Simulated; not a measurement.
# Cu8BaAs4, PBE: a self-consistent calculation at fixed positions

Program: an electronic-structure code (development build), plane waves with its own PAW datasets. The cell is strained, with displaced atoms. It was generated, and needn't be a real material.

## Input

Lengths are in Å, energies in eV and positions fractional. Keys for the starting density, mixing and convergence are left out.

```yaml
crystal:
  lattice:
    - [-0.038809, -0.106575, 4.051104]
    - [5.217097, -5.241399, 2.114804]
    - [5.17129, 5.156782, -2.217034]
  atoms:
    - { symbol: Cu, position: [0.380667, 0.682618, 0.344615] }
    - { symbol: Cu, position: [0.969758, 0.628283, 0.633256] }
    - { symbol: Cu, position: [0.686772, 0.36275, 0.593727] }
    - { symbol: Cu, position: [0.964862, 0.395601, 0.36289] }
    - { symbol: Cu, position: [0.668166, 0.556664, 0.868741] }
    - { symbol: Cu, position: [0.202547, 0.113445, 0.536106] }
    - { symbol: Cu, position: [0.25168, 0.507651, 0.095729] }
    - { symbol: Cu, position: [0.781635, 0.905946, 0.467534] }
    - { symbol: Ba, position: [0.98659, 0.05571, 0.007865] }
    - { symbol: As, position: [0.389353, 0.86472, 0.643939] }
    - { symbol: As, position: [0.177644, 0.325947, 0.796875] }
    - { symbol: As, position: [0.532793, 0.175255, 0.300354] }
    - { symbol: As, position: [0.737314, 0.660577, 0.15687] }
kpoints:
  mp_grid: { grid: [5, 3, 3], shift: [0.5, 0.5, 0.0] }
magnetization:
  spin_polarized: false
scf:
  occupations: { method: fermi_dirac }
  lower_state_search: "off"
hamiltonian:
  pseudopotentials: { kind: paw }
  xc: pbe
basis:
  ecutwfc: 420
```

## Result

- Free energy: -78375.1137 eV per cell, -6028.8549 eV per atom (its zero depends on the PAW datasets)
- Energy extrapolated to zero smearing: -78375.0428 eV per cell
- Valence electrons: 222
- k-points at the start of the run: 23
- Spin: not polarised

Electrons near each atom are the smooth valence density's integral over a sphere (radii in Å: Cu 1.40, Ba 1.40, As 1.40). The spheres may overlap, only waves up to 11 Å⁻¹ are summed, and the values aren't ionic charges.

| Atom | Electrons |
|---|---|
| Cu 1 | 18.77 |
| Cu 2 | 18.63 |
| Cu 3 | 18.99 |
| Cu 4 | 18.67 |
| Cu 5 | 18.75 |
| Cu 6 | 19.21 |
| Cu 7 | 18.84 |
| Cu 8 | 18.89 |
| Ba 9 | 7.43 |
| As 10 | 14.63 |
| As 11 | 14.52 |
| As 12 | 14.25 |
| As 13 | 14.47 |

Long-wave Fourier components of the smooth valence density, as its integral over the cell times exp(-iG·r), in electrons:

| h k l | d, Å | Re | Im |
|---|---|---|---|
| 0 1 0 | 7.370 | -43.0 | 4.86 |
| 0 0 1 | 7.244 | -50.2 | -2.75 |
| 0 1 1 | 5.193 | -23.1 | 4.85 |
| 0 1 -1 | 5.140 | -33.0 | 5.00 |
| 1 1 -1 | 3.836 | -15.3 | 15.7 |
| 1 0 -1 | 3.796 | -5.40 | -17.0 |
| 1 1 0 | 3.745 | -21.7 | -22.0 |
| 1 0 0 | 3.698 | 2.01 | 5.20 |
| 0 2 0 | 3.685 | 10.4 | -11.6 |
| 0 0 2 | 3.622 | 8.12 | -8.53 |
| 0 2 1 | 3.298 | 3.58 | -16.3 |
| 0 2 -1 | 3.271 | 34.8 | -27.1 |
| 0 1 2 | 3.264 | 34.3 | -1.83 |
| 0 1 -2 | 3.237 | 12.1 | -1.68 |

This state isn't known to be the ground state.
